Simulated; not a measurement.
# O6Cu3TaBa2, a composed functional: a self-consistent calculation at fixed positions

Program: an electronic-structure code (development build), plane waves with its own PAW datasets. The cell is a known structure type with other elements put in, then strained and with its atoms displaced. It was generated, and needn't be a real material.

## Input

Lengths are in Å, energies in eV and positions fractional. Keys for the starting density, mixing and convergence are left out.

```yaml
crystal:
  lattice:
    - [3.8033, -0.014152, 0.002959]
    - [-0.014152, 3.902459, -0.024752]
    - [0.009124, -0.076328, 11.984135]
  atoms:
    - { symbol: O, position: [0.030754, 0.008814, 0.145081] }
    - { symbol: O, position: [0.985451, 0.984348, 0.851147] }
    - { symbol: Cu, position: [0.962295, 0.00056, 0.351565] }
    - { symbol: Cu, position: [0.011134, 0.026776, 0.631692] }
    - { symbol: Ta, position: [0.493439, 0.547498, 0.518549] }
    - { symbol: Ba, position: [0.532055, 0.498088, 0.199948] }
    - { symbol: Ba, position: [0.435968, 0.43927, 0.801278] }
    - { symbol: Cu, position: [0.987128, 0.013472, 0.002093] }
    - { symbol: O, position: [0.018921, 0.499321, 0.376703] }
    - { symbol: O, position: [0.495376, 0.017999, 0.369114] }
    - { symbol: O, position: [0.995796, 0.494608, 0.601468] }
    - { symbol: O, position: [0.546673, 0.966374, 0.628656] }
kpoints:
  mp_grid: { grid: [5, 5, 2], shift: [0.0, 0.5, 0.0] }
magnetization:
  spin_polarized: false
scf:
  occupations: { method: fermi_dirac, width: 0.0147 }
  lower_state_search: "off"
hamiltonian:
  pseudopotentials: { kind: paw }
  xc: { exchange: { rpw86: 0.27, slater: 0.73 }, correlation: pbesol }
basis:
  ecutwfc: 420
```

## Result

- Free energy: -44359.7155 eV per cell, -3696.6430 eV per atom (its zero depends on the PAW datasets)
- Energy extrapolated to zero smearing: -44359.7122 eV per cell
- Valence electrons: 126
- k-points at the start of the run: 26
- Spin: not polarised

Electrons near each atom are the smooth valence density's integral over a sphere (radii in Å: O 0.95, Cu 1.40, Ta 1.40, Ba 1.40). The spheres may overlap, only waves up to 11 Å⁻¹ are summed, and the values aren't ionic charges.

| Atom | Electrons |
|---|---|
| O 1 | 5.63 |
| O 2 | 5.59 |
| Cu 3 | 19.31 |
| Cu 4 | 19.49 |
| Ta 5 | 10.87 |
| Ba 6 | 7.39 |
| Ba 7 | 7.40 |
| Cu 8 | 19.38 |
| O 9 | 5.55 |
| O 10 | 5.60 |
| O 11 | 5.69 |
| O 12 | 5.70 |

Long-wave Fourier components of the smooth valence density, as its integral over the cell times exp(-iG·r), in electrons:

| h k l | d, Å | Re | Im |
|---|---|---|---|
| 0 0 1 | 11.983 | -21.4 | -0.72 |
| 0 0 2 | 5.992 | 7.32 | -3.25 |
| 0 0 3 | 3.994 | 30.9 | 7.59 |
| 0 1 0 | 3.902 | 40.2 | -3.07 |
| 1 0 0 | 3.803 | 39.9 | 2.92 |
| 0 1 -1 | 3.724 | 5.85 | -1.07 |
| 0 1 1 | 3.697 | 8.88 | -3.91 |
| 1 0 1 | 3.627 | 9.71 | -2.70 |
| 1 0 -1 | 3.623 | 2.37 | 0.68 |
| 0 1 -2 | 3.289 | 4.97 | 1.41 |
| 0 1 2 | 3.251 | 3.96 | 2.70 |
| 1 0 2 | 3.213 | 5.92 | 0.96 |
| 1 0 -2 | 3.209 | 10.4 | 0.31 |
| 0 0 4 | 2.996 | -28.7 | -12.2 |

This state isn't known to be the ground state.
